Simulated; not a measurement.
# Ta2O8Y2, a composed functional: a self-consistent calculation at fixed positions

Program: an electronic-structure code (development build), plane waves with its own PAW datasets. The cell is a known structure type with other elements put in, then strained and with its atoms displaced. It was generated, and needn't be a real material.

## Input

Lengths are in Å, energies in eV and positions fractional. Keys for the starting density, mixing and convergence are left out.

```yaml
crystal:
  lattice:
    - [5.431091, 0.112319, -0.076212]
    - [0.11555, 5.528387, -0.122336]
    - [-0.673385, -0.126372, 5.09203]
  atoms:
    - { symbol: Ta, position: [0.251301, 0.307424, 0.996835] }
    - { symbol: Ta, position: [0.745217, 0.694225, 0.992306] }
    - { symbol: O, position: [0.497427, 0.436647, 0.2713] }
    - { symbol: O, position: [0.004357, 0.432608, 0.726886] }
    - { symbol: O, position: [0.503209, 0.567019, 0.725448] }
    - { symbol: O, position: [0.991643, 0.561483, 0.266329] }
    - { symbol: O, position: [0.099785, 0.089265, 0.252448] }
    - { symbol: O, position: [0.404269, 0.079663, 0.739182] }
    - { symbol: O, position: [0.901449, 0.908938, 0.746656] }
    - { symbol: O, position: [0.597146, 0.917439, 0.255983] }
    - { symbol: "Y", position: [0.250727, 0.763848, 0.501902] }
    - { symbol: "Y", position: [0.750136, 0.233467, 0.499322] }
kpoints:
  mp_grid: { grid: [4, 3, 4], shift: [0.5, 0.0, 0.5] }
magnetization:
  spin_polarized: false
scf:
  occupations: { method: cold, width: 0.1912 }
  lower_state_search: "off"
hamiltonian:
  pseudopotentials: { kind: paw }
  xc: { exchange: pbe, correlation: vwn5 }
basis:
  ecutwfc: 420
```

## Result

- Free energy: -32439.9660 eV per cell, -2703.3305 eV per atom (its zero depends on the PAW datasets)
- Energy extrapolated to zero smearing: -32439.9660 eV per cell
- Valence electrons: 96
- k-points at the start of the run: 24
- Spin: not polarised

Electrons near each atom are the smooth valence density's integral over a sphere (radii in Å: Ta 1.40, O 0.95, Y 1.40). The spheres may overlap, only waves up to 11 Å⁻¹ are summed, and the values aren't ionic charges.

| Atom | Electrons |
|---|---|
| Ta 1 | 11.44 |
| Ta 2 | 11.51 |
| O 3 | 5.86 |
| O 4 | 5.87 |
| O 5 | 5.90 |
| O 6 | 5.84 |
| O 7 | 5.67 |
| O 8 | 5.72 |
| O 9 | 5.69 |
| O 10 | 5.72 |
| Y 11 | 9.27 |
| Y 12 | 9.28 |

Long-wave Fourier components of the smooth valence density, as the integral over the cell of the density times exp(-iG·r), in electrons:

| h k l | d, Å | Re | Im |
|---|---|---|---|
| 0 1 0 | 5.521 | -6.46 | 0.12 |
| 1 0 0 | 5.372 | -0.48 | 0.17 |
| 0 0 1 | 5.078 | -0.61 | 0.62 |
| 1 0 -1 | 3.987 | 0.30 | 0.07 |
| 1 1 0 | 3.919 | -8.61 | -0.48 |
| 0 1 -1 | 3.822 | -4.01 | 0.13 |
| 1 -1 0 | 3.784 | 7.99 | 0.49 |
| 0 1 1 | 3.659 | -5.53 | 0.11 |
| 1 0 1 | 3.451 | 0.18 | 0.04 |
| 1 1 -1 | 3.329 | -24.1 | 0.36 |
| 1 -1 -1 | 3.144 | 23.3 | -0.22 |
| 1 -1 1 | 2.936 | 22.3 | 0.33 |
| 1 1 1 | 2.917 | -22.0 | -0.28 |
| 0 2 0 | 2.760 | 1.64 | 0.14 |

This state isn't known to be the ground state.
